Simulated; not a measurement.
# CrCl6Mg, PBE: a self-consistent calculation at fixed positions

Program: an electronic-structure code (development build), plane waves with its own PAW datasets. The cell is a known structure type with other elements put in, then strained and with its atoms displaced. It was generated, and needn't be a real material.

## Input

Lengths are in Å, energies in eV and positions fractional. Keys for the starting density, mixing and convergence are left out.

```yaml
crystal:
  lattice:
    - [6.30298, -0.132616, -0.012557]
    - [-3.266339, 5.554409, -0.080892]
    - [0.06576, -3.745348, 5.583249]
  atoms:
    - { symbol: Cr, position: [0.001883, 0.997735, 0.005475] }
    - { symbol: Cl, position: [0.238176, 0.888203, 0.763026] }
    - { symbol: Cl, position: [0.87981, 0.114344, 0.760907] }
    - { symbol: Cl, position: [0.647336, 0.511692, 0.75752] }
    - { symbol: Cl, position: [0.759228, 0.091485, 0.238928] }
    - { symbol: Cl, position: [0.123707, 0.87756, 0.231734] }
    - { symbol: Cl, position: [0.326307, 0.476742, 0.241311] }
    - { symbol: Mg, position: [0.494104, 0.011014, 0.49499] }
kpoints:
  mp_grid: { grid: [4, 4, 3], shift: [0.0, 0.5, 0.0] }
magnetization:
  spin_polarized: false
scf:
  occupations: { method: fermi_dirac }
  lower_state_search: "off"
hamiltonian:
  pseudopotentials: { kind: paw }
  xc: pbe
basis:
  ecutwfc: 420
```

## Result

- Free energy: -11786.6344 eV per cell, -1473.3293 eV per atom (its zero depends on the PAW datasets)
- Energy extrapolated to zero smearing: -11786.4728 eV per cell
- Valence electrons: 66
- k-points at the start of the run: 24
- Spin: not polarised

Electrons near each atom are the smooth valence density's integral over a sphere (radii in Å: Cr 1.40, Cl 1.28, Mg 1.40). The spheres may overlap, only waves up to 11 Å⁻¹ are summed, and the values aren't ionic charges.

| Atom | Electrons |
|---|---|
| Cr 1 | 13.59 |
| Cl 2 | 6.22 |
| Cl 3 | 6.18 |
| Cl 4 | 6.26 |
| Cl 5 | 6.25 |
| Cl 6 | 6.23 |
| Cl 7 | 6.25 |
| Mg 8 | 9.04 |

Long-wave Fourier components of the smooth valence density, as its integral over the cell times exp(-iG·r), in electrons:

| h k l | d, Å | Re | Im |
|---|---|---|---|
| 0 0 1 | 5.523 | 5.95 | -0.62 |
| 1 -1 0 | 5.256 | 5.01 | -0.57 |
| 0 1 -1 | 5.255 | 4.57 | 1.94 |
| 1 0 0 | 5.075 | 6.16 | -0.99 |
| 1 -1 1 | 4.644 | 25.8 | 0.51 |
| 1 0 -1 | 4.544 | 25.3 | 0.54 |
| 0 1 0 | 4.507 | 24.8 | -0.09 |
| 0 1 -2 | 3.357 | 12.6 | -0.22 |
| 1 -1 -1 | 3.304 | 12.0 | 0.27 |
| 1 0 1 | 3.248 | 13.0 | -0.60 |
| 1 -2 1 | 3.221 | 6.75 | 0.70 |
| 2 -1 0 | 3.149 | 7.70 | 1.54 |
| 1 1 -1 | 3.105 | 5.86 | -1.30 |
| 1 -1 2 | 2.862 | 1.33 | -2.53 |

This state isn't known to be the ground state.
